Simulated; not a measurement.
# SeCe2O2, r2SCAN +U: a self-consistent calculation at fixed positions

Program: an electronic-structure code (development build), plane waves with its own PAW datasets. The cell is a known structure type with other elements put in, at an estimated volume. It was generated, and needn't be a real material.

## Input

Lengths are in Å, energies in eV and positions fractional. Keys for the starting density, mixing and convergence are left out.

```yaml
crystal:
  lattice:
    - [0.0, 4.031237, 0.0]
    - [4.031237, 0.0, 0.0]
    - [2.015619, 2.015619, -6.393467]
  atoms:
    - { symbol: Se, position: [0.0, 0.0, 0.0] }
    - { symbol: Ce, position: [0.34138, 0.34138, 0.31724] }
    - { symbol: Ce, position: [0.65862, 0.65862, 0.68276] }
    - { symbol: O, position: [0.25, 0.75, 0.5] }
    - { symbol: O, position: [0.75, 0.25, 0.5] }
kpoints:
  mp_grid: { grid: [5, 5, 3], shift: [0.0, 0.0, 0.0] }
magnetization:
  spin_polarized: false
scf:
  occupations: { method: fermi_dirac }
hamiltonian:
  pseudopotentials: { kind: paw }
  xc: r2scan
  hubbard:
    projectors: all-electron-ortho-atomic
    sites: [{ species: Ce, l: f, u_eff: 4.37 }]
basis:
  ecutwfc: 500
```

## Result

- Free energy: -19801.8634 eV per cell, -3960.3727 eV per atom (its zero depends on the PAW datasets)
- Energy extrapolated to zero smearing: -19801.7422 eV per cell
- Valence electrons: 52
- k-points at the start of the run: 24
- Spin: not polarised

Electrons near each atom are the smooth valence density's integral over a sphere (radii in Å: Se 1.40, Ce 1.40, O 0.95). The spheres may overlap, only waves up to 11 Å⁻¹ are summed, and the values aren't ionic charges.

| Atom | Electrons |
|---|---|
| Se 1 | 15.00 |
| Ce 2 | 9.34 |
| Ce 3 | 9.34 |
| O 4 | 5.79 |
| O 5 | 5.79 |

Eigenvalues of the Hubbard occupation matrices (for one spin):

- Ce 2 4f: 0.01 0.01 0.01 0.01 0.01 0.02 0.49
- Ce 3 4f: 0.01 0.01 0.01 0.01 0.01 0.02 0.49

Long-wave Fourier components of the smooth valence density, as its integral over the cell times exp(-iG·r), in electrons:

| h k l | d, Å | Re | Im |
|---|---|---|---|
| 0 0 1 | 6.394 | -4.45 | 0.00 |
| 0 1 0 | 3.845 | 5.70 | 0.00 |
| 0 1 1 | 3.845 | 5.69 | 0.00 |
| 1 0 0 | 3.845 | 5.70 | 0.00 |
| 1 0 1 | 3.845 | 5.69 | 0.00 |
| 0 0 2 | 3.197 | 14.2 | 0.00 |
| 0 1 -1 | 2.929 | 19.5 | 0.00 |
| 1 0 -1 | 2.929 | 19.5 | 0.00 |
| 0 1 2 | 2.929 | 19.5 | 0.00 |
| 1 0 2 | 2.929 | 19.5 | 0.00 |
| 1 1 1 | 2.850 | 10.1 | 0.00 |
| 1 -1 0 | 2.850 | 10.1 | 0.00 |
| 1 1 0 | 2.603 | 15.2 | 0.00 |
| 1 -1 1 | 2.603 | 15.2 | 0.00 |

This state isn't known to be the ground state.
